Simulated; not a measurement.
# Ba2Fe4S6, PBEsol: a self-consistent calculation at fixed positions

Program: an electronic-structure code (development build), plane waves with its own PAW datasets. The cell is strained, with displaced atoms. It was generated, and needn't be a real material.

## Input

Lengths are in Å, energies in eV and positions fractional. Keys for the starting density, mixing and convergence are left out.

```yaml
crystal:
  lattice:
    - [4.371862, 5.592749, -0.010336]
    - [4.337434, -5.565795, -0.007943]
    - [0.011, 0.001127, -5.27976]
  atoms:
    - { symbol: Ba, position: [0.696725, 0.306625, 0.754596] }
    - { symbol: Ba, position: [0.321034, 0.68536, 0.243951] }
    - { symbol: Fe, position: [0.842946, 0.837294, 0.993125] }
    - { symbol: Fe, position: [0.159233, 0.165429, 0.518742] }
    - { symbol: Fe, position: [0.154556, 0.146822, 0.005324] }
    - { symbol: Fe, position: [0.84271, 0.841999, 0.495259] }
    - { symbol: S, position: [0.588137, 0.826617, 0.744001] }
    - { symbol: S, position: [0.423902, 0.173592, 0.235739] }
    - { symbol: S, position: [0.832483, 0.579029, 0.254923] }
    - { symbol: S, position: [0.179558, 0.427253, 0.744614] }
    - { symbol: S, position: [0.117348, 0.896228, 0.750677] }
    - { symbol: S, position: [0.887827, 0.125506, 0.267691] }
kpoints:
  mp_grid: { grid: [3, 3, 4], shift: [0.0, 0.0, 0.5] }
magnetization:
  spin_polarized: false
scf:
  occupations: { method: fermi_dirac }
  lower_state_search: "off"
hamiltonian:
  pseudopotentials: { kind: paw }
  xc: pbesol
basis:
  ecutwfc: 420
```

## Result

- Free energy: -34841.0181 eV per cell, -2903.4182 eV per atom (its zero depends on the PAW datasets)
- Energy extrapolated to zero smearing: -34840.8311 eV per cell
- Valence electrons: 120
- k-points at the start of the run: 18
- Spin: not polarised

Electrons near each atom are the smooth valence density's integral over a sphere (radii in Å: Ba 1.40, Fe 1.40, S 1.32). The spheres may overlap, only waves up to 11 Å⁻¹ are summed, and the values aren't ionic charges.

| Atom | Electrons |
|---|---|
| Ba 1 | 7.32 |
| Ba 2 | 7.32 |
| Fe 3 | 15.95 |
| Fe 4 | 16.05 |
| Fe 5 | 16.03 |
| Fe 6 | 16.05 |
| S 7 | 5.40 |
| S 8 | 5.31 |
| S 9 | 5.35 |
| S 10 | 5.36 |
| S 11 | 5.56 |
| S 12 | 5.41 |

Long-wave Fourier components of the smooth valence density, as its integral over the cell times exp(-iG·r), in electrons:

| h k l | d, Å | Re | Im |
|---|---|---|---|
| 1 0 0 | 6.886 | 30.3 | 0.40 |
| 0 1 0 | 6.845 | 29.8 | -0.04 |
| 1 -1 0 | 5.579 | 48.9 | 0.14 |
| 0 0 1 | 5.280 | -0.01 | 1.44 |
| 1 1 0 | 4.355 | -15.7 | -0.60 |
| 1 0 1 | 4.197 | -1.33 | 0.65 |
| 0 1 1 | 4.187 | 3.29 | 2.06 |
| 1 0 -1 | 4.183 | 0.54 | -1.53 |
| 0 1 -1 | 4.175 | -1.49 | -0.24 |
| 1 -1 1 | 3.836 | -0.97 | -0.90 |
| 1 -1 -1 | 3.834 | 0.55 | -3.87 |
| 2 0 0 | 3.443 | -24.7 | 0.64 |
| 2 -1 0 | 3.428 | 33.8 | -1.56 |
| 0 2 0 | 3.422 | -24.9 | -0.95 |

This state isn't known to be the ground state.
